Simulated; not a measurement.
# Ge4Fe6Li, PBE: a self-consistent calculation at fixed positions

Program: an electronic-structure code (development build), plane waves with its own PAW datasets. The cell is strained, with displaced atoms. It was generated, and needn't be a real material.

## Input

Lengths are in Å, energies in eV and positions fractional. Keys for the starting density, mixing and convergence are left out.

```yaml
crystal:
  lattice:
    - [-0.008291, 5.059353, -0.005732]
    - [4.394191, -2.536857, -0.003525]
    - [2.932706, 0.002664, -6.547419]
  atoms:
    - { symbol: Ge, position: [0.259951, 0.58689, 0.539267] }
    - { symbol: Ge, position: [0.697156, 0.337943, 0.503555] }
    - { symbol: Ge, position: [0.118939, 0.206566, 0.864831] }
    - { symbol: Ge, position: [0.868532, 0.719481, 0.091729] }
    - { symbol: Fe, position: [0.422761, 0.777743, 0.199533] }
    - { symbol: Fe, position: [0.564934, 0.159051, 0.828977] }
    - { symbol: Li, position: [0.026577, 0.053803, 0.485714] }
    - { symbol: Fe, position: [0.604288, 0.721179, 0.816327] }
    - { symbol: Fe, position: [0.887794, 0.299022, 0.196948] }
    - { symbol: Fe, position: [0.355704, 0.285788, 0.177433] }
    - { symbol: Fe, position: [0.116959, 0.737709, 0.821172] }
kpoints:
  mp_grid: { grid: [4, 5, 3], shift: [0.5, 0.0, 0.5] }
magnetization:
  spin_polarized: false
scf:
  occupations: { method: fermi_dirac }
  lower_state_search: "off"
hamiltonian:
  pseudopotentials: { kind: paw }
  xc: pbe
basis:
  ecutwfc: 420
```

## Result

- Free energy: -44259.0664 eV per cell, -4023.5515 eV per atom (its zero depends on the PAW datasets)
- Energy extrapolated to zero smearing: -44258.6998 eV per cell
- Valence electrons: 155
- k-points at the start of the run: 30
- Spin: not polarised

Electrons near each atom are the smooth valence density's integral over a sphere (radii in Å: Ge 1.40, Fe 1.40, Li 1.40). The spheres may overlap, only waves up to 11 Å⁻¹ are summed, and the values aren't ionic charges.

| Atom | Electrons |
|---|---|
| Ge 1 | 13.25 |
| Ge 2 | 13.14 |
| Ge 3 | 13.77 |
| Ge 4 | 14.12 |
| Fe 5 | 15.83 |
| Fe 6 | 16.20 |
| Li 7 | 3.25 |
| Fe 8 | 15.99 |
| Fe 9 | 16.16 |
| Fe 10 | 15.85 |
| Fe 11 | 16.13 |

Long-wave Fourier components of the smooth valence density, as its integral over the cell times exp(-iG·r), in electrons:

| h k l | d, Å | Re | Im |
|---|---|---|---|
| 0 0 1 | 6.543 | 26.8 | 4.31 |
| 0 1 1 | 4.286 | 1.05 | 15.2 |
| 1 -1 0 | 4.285 | -12.2 | 2.72 |
| 1 0 0 | 4.270 | -9.05 | -3.97 |
| 1 -1 -1 | 4.006 | 8.78 | -5.98 |
| 0 1 0 | 4.004 | -13.3 | -1.59 |
| 1 0 1 | 4.003 | 5.72 | -0.21 |
| 0 1 2 | 3.276 | -8.94 | 12.9 |
| 1 -1 1 | 3.273 | 20.1 | -5.16 |
| 0 0 2 | 3.272 | -24.9 | 0.20 |
| 1 0 -1 | 3.261 | 2.43 | 1.53 |
| 1 0 2 | 2.927 | 12.3 | 4.65 |
| 1 -1 -2 | 2.925 | 2.25 | -8.58 |
| 0 1 -1 | 2.923 | 21.8 | -1.45 |

This state isn't known to be the ground state.
